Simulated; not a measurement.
# Ni2Cr4O8, BLYP +U: a self-consistent calculation at fixed positions

Program: an electronic-structure code (development build), plane waves with its own PAW datasets. The cell matches entry 2009226 of the Crystallography Open Database, at 1.034 times its volume per atom.

## Input

Lengths are in Å, energies in eV and positions fractional. Keys for the starting density, mixing and convergence are left out.

```yaml
crystal:
  lattice:
    - [0.0, 4.20144622, 4.20144622]
    - [4.20144622, 0.0, 4.20144622]
    - [4.20144622, 4.20144622, 0.0]
  atoms:
    - { symbol: Ni, position: [0.375, 0.375, 0.375] }
    - { symbol: Ni, position: [0.625, 0.625, 0.625] }
    - { symbol: Cr, position: [0.0, 0.0, 0.5] }
    - { symbol: Cr, position: [0.0, 0.5, 0.0] }
    - { symbol: Cr, position: [0.0, 0.0, 0.0] }
    - { symbol: Cr, position: [0.5, 0.0, 0.0] }
    - { symbol: O, position: [0.2386, 0.2385, 0.2385] }
    - { symbol: O, position: [0.2156, 0.7615, 0.7614] }
    - { symbol: O, position: [0.2385, 0.2386, 0.7844] }
    - { symbol: O, position: [0.7615, 0.2156, 0.7615] }
    - { symbol: O, position: [0.7844, 0.2385, 0.2385] }
    - { symbol: O, position: [0.7615, 0.7614, 0.7615] }
    - { symbol: O, position: [0.2385, 0.7844, 0.2386] }
    - { symbol: O, position: [0.7614, 0.7615, 0.2156] }
kpoints:
  mp_grid: { grid: [4, 4, 4], shift: [0.0, 0.0, 0.0] }
magnetization:
  spin_polarized: false
scf:
  occupations: { method: fermi_dirac }
  lower_state_search: "off"
hamiltonian:
  pseudopotentials: { kind: paw }
  xc: blyp
  hubbard:
    projectors: all-electron-ortho-atomic
    sites:
      - { species: Cr, l: d, u_eff: 2.68 }
      - { species: Ni, l: d, u_eff: 6.39 }
basis:
  ecutwfc: 420
```

## Result

- Free energy: -29771.7870 eV per cell, -2126.5562 eV per atom (its zero depends on the PAW datasets)
- Energy extrapolated to zero smearing: -29771.5313 eV per cell
- Valence electrons: 140
- k-points at the start of the run: 13
- Spin: not polarised

Electrons near each atom are the smooth valence density's integral over a sphere (radii in Å: Ni 1.38, Cr 1.40, O 0.95). The spheres may overlap, only waves up to 11 Å⁻¹ are summed, and the values aren't ionic charges.

| Atom | Electrons |
|---|---|
| Ni 1 | 17.82 |
| Ni 2 | 17.82 |
| Cr 3 | 13.92 |
| Cr 4 | 13.92 |
| Cr 5 | 13.92 |
| Cr 6 | 13.92 |
| O 7 | 5.70 |
| O 8 | 5.70 |
| O 9 | 5.70 |
| O 10 | 5.70 |
| O 11 | 5.70 |
| O 12 | 5.70 |
| O 13 | 5.70 |
| O 14 | 5.70 |

Eigenvalues of the Hubbard occupation matrices (for one spin):

- Ni 1 3d: 0.73 0.74 0.92 0.98 0.99
- Ni 2 3d: 0.73 0.74 0.92 0.98 0.99
- Cr 3 3d: 0.27 0.27 0.44 0.45 0.82
- Cr 4 3d: 0.27 0.27 0.44 0.45 0.82
- Cr 5 3d: 0.27 0.27 0.44 0.45 0.82
- Cr 6 3d: 0.27 0.27 0.44 0.45 0.82

Long-wave Fourier components of the smooth valence density, as its integral over the cell times exp(-iG·r), in electrons:

| h k l | d, Å | Re | Im |
|---|---|---|---|
| 0 0 1 | 4.851 | 5.30 | 0.00 |
| 0 1 0 | 4.851 | 5.30 | 0.00 |
| 1 0 0 | 4.851 | 5.30 | 0.00 |
| 1 1 1 | 4.851 | -5.30 | 0.00 |
| 1 2 1 | 2.971 | -27.9 | 0.00 |
| 2 1 1 | 2.971 | -27.9 | 0.00 |
| 0 1 -1 | 2.971 | 27.9 | 0.00 |
| 1 0 -1 | 2.971 | 27.9 | 0.00 |
| 1 1 2 | 2.971 | -28.0 | 0.00 |
| 1 -1 0 | 2.971 | 28.0 | 0.00 |
| 0 1 2 | 2.534 | 32.9 | -0.04 |
| 0 2 1 | 2.534 | 32.9 | -0.04 |
| 1 0 2 | 2.534 | 32.9 | 0.04 |
| 1 1 -1 | 2.534 | -32.8 | 0.00 |

A later search on this cell and these settings reached a state 51 meV per atom lower, so the state above isn't the ground state.
